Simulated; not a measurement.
# Hg5AsMn, PBE: a self-consistent calculation at fixed positions

Program: an electronic-structure code (development build), plane waves with its own PAW datasets. The cell is a known structure type with other elements put in, then strained and with its atoms displaced. It was generated, and needn't be a real material.

## Input

Lengths are in Å, energies in eV and positions fractional. Keys for the starting density, mixing and convergence are left out.

```yaml
crystal:
  lattice:
    - [4.4294, -0.017346, 0.015482]
    - [-0.017346, 4.492493, 0.013722]
    - [0.027933, 0.024756, 7.999422]
  atoms:
    - { symbol: Hg, position: [0.005972, 0.511686, 0.264842] }
    - { symbol: Hg, position: [0.501061, 0.014114, 0.278223] }
    - { symbol: Hg, position: [0.021116, 0.502337, 0.724592] }
    - { symbol: Hg, position: [0.515647, 0.016074, 0.72252] }
    - { symbol: Hg, position: [0.016666, 0.976404, 0.002673] }
    - { symbol: As, position: [0.008042, 0.015438, 0.498574] }
    - { symbol: Mn, position: [0.510962, 0.491262, 0.004309], spin: 4.5 }
kpoints:
  mp_grid: { grid: [4, 4, 3], shift: [0.0, 0.0, 0.0] }
magnetization:
  spin_polarized: true
  magnetic_field: -36.27
scf:
  occupations: { method: gaussian, width: 0.017 }
hamiltonian:
  pseudopotentials: { kind: paw }
  xc: pbe
basis:
  ecutwfc: 420
```

## Result

- Free energy: -77820.2973 eV per cell, -11117.1853 eV per atom (its zero depends on the PAW datasets)
- Energy extrapolated to zero smearing: -77820.2970 eV per cell
- Valence electrons: 130
- k-points at the start of the run: 26
- Spin: collinear
- Total spin moment of the cell: about -3.9 μB

Electrons near each atom are the smooth valence density's integral over a sphere (radii in Å: Hg 1.40, As 1.40, Mn 1.40). The spheres may overlap, only waves up to 11 Å⁻¹ are summed, and the values aren't ionic charges. The spin moments are the program's own, from other spheres that don't overlap.

| Atom | Electrons | Spin moment, μB |
|---|---|---|
| Hg 1 | 18.57 | 0.02 |
| Hg 2 | 18.58 | 0.02 |
| Hg 3 | 18.56 | 0.02 |
| Hg 4 | 18.57 | 0.02 |
| Hg 5 | 18.58 | 0.02 |
| As 6 | 13.93 | 0.08 |
| Mn 7 | 13.77 | -4.17 |

Long-wave Fourier components of the smooth valence density, as its integral over the cell times exp(-iG·r), in electrons:

| h k l | d, Å | Re | Im |
|---|---|---|---|
| 0 0 1 | 7.999 | 7.43 | -0.96 |
| 0 1 0 | 4.492 | 15.5 | -1.14 |
| 1 0 0 | 4.429 | 15.6 | -2.46 |
| 0 0 2 | 4.000 | -18.9 | -2.75 |
| 0 1 1 | 3.927 | -8.86 | 3.09 |
| 0 1 -1 | 3.907 | -11.0 | 2.98 |
| 1 0 1 | 3.886 | -6.95 | -0.28 |
| 1 0 -1 | 3.863 | -7.02 | 0.14 |
| 1 -1 0 | 3.166 | -18.5 | -4.14 |
| 1 1 0 | 3.142 | -17.6 | 6.05 |
| 0 1 2 | 2.996 | 12.7 | 3.51 |
| 1 0 2 | 2.979 | 11.4 | -1.67 |
| 0 1 -2 | 2.978 | 12.8 | -0.59 |
| 1 0 -2 | 2.958 | 11.4 | 1.06 |

This state isn't known to be the ground state.
